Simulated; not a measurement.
# B8Ni6Sc2, PBE: a self-consistent calculation at fixed positions

Program: an electronic-structure code (development build), plane waves with its own PAW datasets. The cell is a known structure type with other elements put in, at an estimated volume. It was generated, and needn't be a real material.

## Input

Lengths are in Å, energies in eV and positions fractional. Keys for the starting density, mixing and convergence are left out.

```yaml
crystal:
  lattice:
    - [7.206572, 0.0, 0.0]
    - [-3.603286, 6.241076, 0.0]
    - [0.0, 0.0, 3.274158]
  atoms:
    - { symbol: B, position: [0.406, 0.46, 0.25] }
    - { symbol: B, position: [0.946, 0.406, 0.75] }
    - { symbol: B, position: [0.54, 0.946, 0.25] }
    - { symbol: B, position: [0.594, 0.54, 0.75] }
    - { symbol: B, position: [0.054, 0.594, 0.25] }
    - { symbol: B, position: [0.46, 0.054, 0.75] }
    - { symbol: Ni, position: [0.0753, 0.3273, 0.25] }
    - { symbol: Ni, position: [0.748, 0.0753, 0.75] }
    - { symbol: Ni, position: [0.6727, 0.748, 0.25] }
    - { symbol: Ni, position: [0.9247, 0.6727, 0.75] }
    - { symbol: Ni, position: [0.252, 0.9247, 0.25] }
    - { symbol: Ni, position: [0.3273, 0.252, 0.75] }
    - { symbol: Sc, position: [0.6667, 0.3333, 0.25] }
    - { symbol: Sc, position: [0.3334, 0.6667, 0.75] }
    - { symbol: B, position: [0.0, 0.0, 0.0] }
    - { symbol: B, position: [0.0, 0.0, 0.5] }
kpoints:
  mp_grid: { grid: [3, 3, 6], shift: [0.0, 0.0, 0.5] }
magnetization:
  spin_polarized: false
scf:
  occupations: { method: fermi_dirac }
  lower_state_search: "off"
hamiltonian:
  pseudopotentials: { kind: paw }
  xc: pbe
basis:
  ecutwfc: 420
```

## Result

- Free energy: -40562.3308 eV per cell, -2535.1457 eV per atom (its zero depends on the PAW datasets)
- Energy extrapolated to zero smearing: -40562.1594 eV per cell
- Valence electrons: 154
- k-points at the start of the run: 15
- Spin: not polarised

Electrons near each atom are the smooth valence density's integral over a sphere (radii in Å: B 1.15, Ni 1.38, Sc 1.40). The spheres may overlap, only waves up to 11 Å⁻¹ are summed, and the values aren't ionic charges.

| Atom | Electrons |
|---|---|
| B 1 | 3.12 |
| B 2 | 3.12 |
| B 3 | 3.12 |
| B 4 | 3.12 |
| B 5 | 3.12 |
| B 6 | 3.12 |
| Ni 7 | 18.32 |
| Ni 8 | 18.32 |
| Ni 9 | 18.32 |
| Ni 10 | 18.32 |
| Ni 11 | 18.32 |
| Ni 12 | 18.32 |
| Sc 13 | 10.13 |
| Sc 14 | 10.13 |
| B 15 | 3.29 |
| B 16 | 3.29 |

Long-wave Fourier components of the smooth valence density, as its integral over the cell times exp(-iG·r), in electrons:

| h k l | d, Å | Re | Im |
|---|---|---|---|
| 0 1 0 | 6.241 | 4.94 | 0.00 |
| 1 0 0 | 6.241 | 4.94 | 0.00 |
| 1 -1 0 | 6.241 | 4.94 | 0.00 |
| 1 1 0 | 3.603 | -21.8 | 0.00 |
| 1 -2 0 | 3.603 | -21.8 | 0.00 |
| 2 -1 0 | 3.603 | -21.8 | -0.01 |
| 0 2 0 | 3.120 | -24.8 | 0.00 |
| 2 0 0 | 3.120 | -24.8 | 0.00 |
| 2 -2 0 | 3.120 | -24.8 | 0.00 |
| 0 1 1 | 2.899 | 6.31 | 0.00 |
| 0 1 -1 | 2.899 | -6.31 | 0.00 |
| 1 0 1 | 2.899 | -6.31 | 0.00 |
| 1 0 -1 | 2.899 | 6.31 | 0.00 |
| 1 -1 1 | 2.899 | 6.31 | 0.00 |

This state isn't known to be the ground state.
